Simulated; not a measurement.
# Rh2N4H2, PBE +U: a self-consistent calculation at fixed positions

Program: an electronic-structure code (development build), plane waves with its own PAW datasets. The cell is a known structure type with other elements put in, at an estimated volume. It was generated, and needn't be a real material.

## Input

Lengths are in Å, energies in eV and positions fractional. Keys for the starting density, mixing and convergence are left out.

```yaml
crystal:
  lattice:
    - [1.49681395, 2.59255983, 0.0]
    - [-2.9936279, 3.45674238, 4.60261658]
    - [1.49681395, 0.86418256, 4.60261658]
  atoms:
    - { symbol: Rh, position: [0.0, 0.0, 0.0] }
    - { symbol: Rh, position: [0.5, 0.5, 0.5] }
    - { symbol: "N", position: [0.39235, 0.20255, 0.01275] }
    - { symbol: "N", position: [0.89235, 0.70255, 0.51275] }
    - { symbol: "N", position: [0.10765, 0.29745, 0.48725] }
    - { symbol: "N", position: [0.60765, 0.79745, 0.98725] }
    - { symbol: H, position: [0.25, 0.25, 0.25] }
    - { symbol: H, position: [0.75, 0.75, 0.75] }
kpoints:
  mp_grid: { grid: [6, 4, 5], shift: [0.0, 0.0, 0.0] }
magnetization:
  spin_polarized: true
scf:
  occupations: { method: fermi_dirac }
hamiltonian:
  pseudopotentials: { kind: paw }
  xc: pbe
  hubbard:
    projectors: all-electron-ortho-atomic
    sites:
      - { species: Rh, l: d, u_eff: 1.11 }
      - { species: "N", l: p, u_eff: 0.0 }
    v: [{ species: [Rh, "N"], l: [d, p], v: 1.12, r_cut: 2.391 }]
basis:
  ecutwfc: 420
```

## Result

- Free energy: -14368.8105 eV per cell, -1796.1013 eV per atom (its zero depends on the PAW datasets)
- Energy extrapolated to zero smearing: -14368.7304 eV per cell
- Valence electrons: 56
- k-points at the start of the run: 62
- Spin: collinear, with every site's spin moment under 0.01 μB

Electrons near each atom are the smooth valence density's integral over a sphere (radii in Å: Rh 1.40, N 1.02, H 0.66). The spheres may overlap, only waves up to 11 Å⁻¹ are summed, and the values aren't ionic charges.

| Atom | Electrons |
|---|---|
| Rh 1 | 17.19 |
| Rh 2 | 17.19 |
| N 3 | 4.97 |
| N 4 | 4.97 |
| N 5 | 4.97 |
| N 6 | 4.97 |
| H 7 | 0.72 |
| H 8 | 0.72 |

Long-wave Fourier components of the smooth valence density, as its integral over the cell times exp(-iG·r), in electrons:

| h k l | d, Å | Re | Im |
|---|---|---|---|
| 0 1 1 | 4.603 | 29.3 | 0.00 |
| 1 0 1 | 2.548 | 7.71 | 0.00 |
| 1 1 0 | 2.548 | 7.71 | 0.00 |
| 0 2 0 | 2.548 | 7.70 | 0.00 |
| 1 -1 0 | 2.427 | 22.1 | 0.00 |
| 1 2 1 | 2.427 | 22.1 | 0.00 |
| 0 1 -1 | 2.427 | 22.1 | 0.00 |
| 0 2 2 | 2.301 | 7.70 | 0.00 |
| 1 0 -1 | 2.073 | 8.47 | 0.00 |
| 1 1 2 | 2.073 | 8.47 | 0.00 |
| 0 3 1 | 2.073 | 8.46 | 0.00 |
| 0 0 2 | 1.890 | 18.7 | 0.00 |
| 1 -2 -1 | 1.890 | 18.7 | 0.00 |
| 1 3 2 | 1.890 | 18.7 | 0.00 |

This state isn't known to be the ground state.
